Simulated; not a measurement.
# F6NaBiCs2, PBE: a self-consistent calculation at fixed positions

Program: an electronic-structure code (development build), plane waves with its own PAW datasets. The cell is strained, with displaced atoms. It was generated, and needn't be a real material.

## Input

Lengths are in Å, energies in eV and positions fractional. Keys for the starting density, mixing and convergence are left out.

```yaml
crystal:
  lattice:
    - [0.050276, 4.572636, 4.582984]
    - [4.535849, 0.072433, 4.560827]
    - [4.52364, 4.53827, 0.084643]
  atoms:
    - { symbol: F, position: [0.713942, 0.282995, 0.260598] }
    - { symbol: F, position: [0.266085, 0.736412, 0.251773] }
    - { symbol: F, position: [0.260892, 0.721912, 0.763937] }
    - { symbol: F, position: [0.770174, 0.273183, 0.71337] }
    - { symbol: F, position: [0.257653, 0.246983, 0.708178] }
    - { symbol: F, position: [0.753718, 0.744565, 0.249246] }
    - { symbol: Na, position: [0.514357, 0.457889, 0.477928] }
    - { symbol: Bi, position: [0.988033, 0.95679, 0.047294] }
    - { symbol: Cs, position: [0.227877, 0.247965, 0.256645] }
    - { symbol: Cs, position: [0.734964, 0.790814, 0.723107] }
kpoints:
  mp_grid: { grid: [4, 4, 4], shift: [0.5, 0.5, 0.5] }
magnetization:
  spin_polarized: false
scf:
  occupations: { method: fermi_dirac }
  lower_state_search: "off"
hamiltonian:
  pseudopotentials: { kind: paw }
  xc: pbe
basis:
  ecutwfc: 420
```

## Result

- Free energy: -30082.7232 eV per cell, -3008.2723 eV per atom (its zero depends on the PAW datasets)
- Energy extrapolated to zero smearing: -30082.7232 eV per cell
- Valence electrons: 84
- k-points at the start of the run: 32
- Spin: not polarised

Electrons near each atom are the smooth valence density's integral over a sphere (radii in Å: F 0.96, Na 1.40, Bi 1.40, Cs 1.40). The spheres may overlap, only waves up to 11 Å⁻¹ are summed, and the values aren't ionic charges.

| Atom | Electrons |
|---|---|
| F 1 | 6.73 |
| F 2 | 6.70 |
| F 3 | 6.66 |
| F 4 | 6.66 |
| F 5 | 6.68 |
| F 6 | 6.73 |
| Na 7 | 9.15 |
| Bi 8 | 12.65 |
| Cs 9 | 6.71 |
| Cs 10 | 6.71 |

Long-wave Fourier components of the smooth valence density, as its integral over the cell times exp(-iG·r), in electrons:

| h k l | d, Å | Re | Im |
|---|---|---|---|
| 1 1 1 | 5.296 | 4.47 | -1.78 |
| 1 0 0 | 5.218 | 1.90 | 1.38 |
| 0 1 0 | 5.185 | 0.83 | 0.65 |
| 0 0 1 | 5.166 | -1.29 | -4.72 |
| 1 1 0 | 4.528 | 19.6 | 4.07 |
| 1 0 1 | 4.518 | 20.2 | -2.54 |
| 0 1 1 | 4.504 | 19.8 | 7.53 |
| 2 1 1 | 3.237 | 10.5 | 5.19 |
| 1 2 1 | 3.216 | 9.30 | 3.80 |
| 1 1 2 | 3.203 | 8.96 | 4.82 |
| 1 -1 0 | 3.177 | 10.3 | -3.20 |
| 1 0 -1 | 3.172 | 9.69 | -0.57 |
| 0 1 -1 | 3.162 | 9.02 | 7.53 |
| 2 2 1 | 2.759 | 1.62 | -0.63 |

This state isn't known to be the ground state.
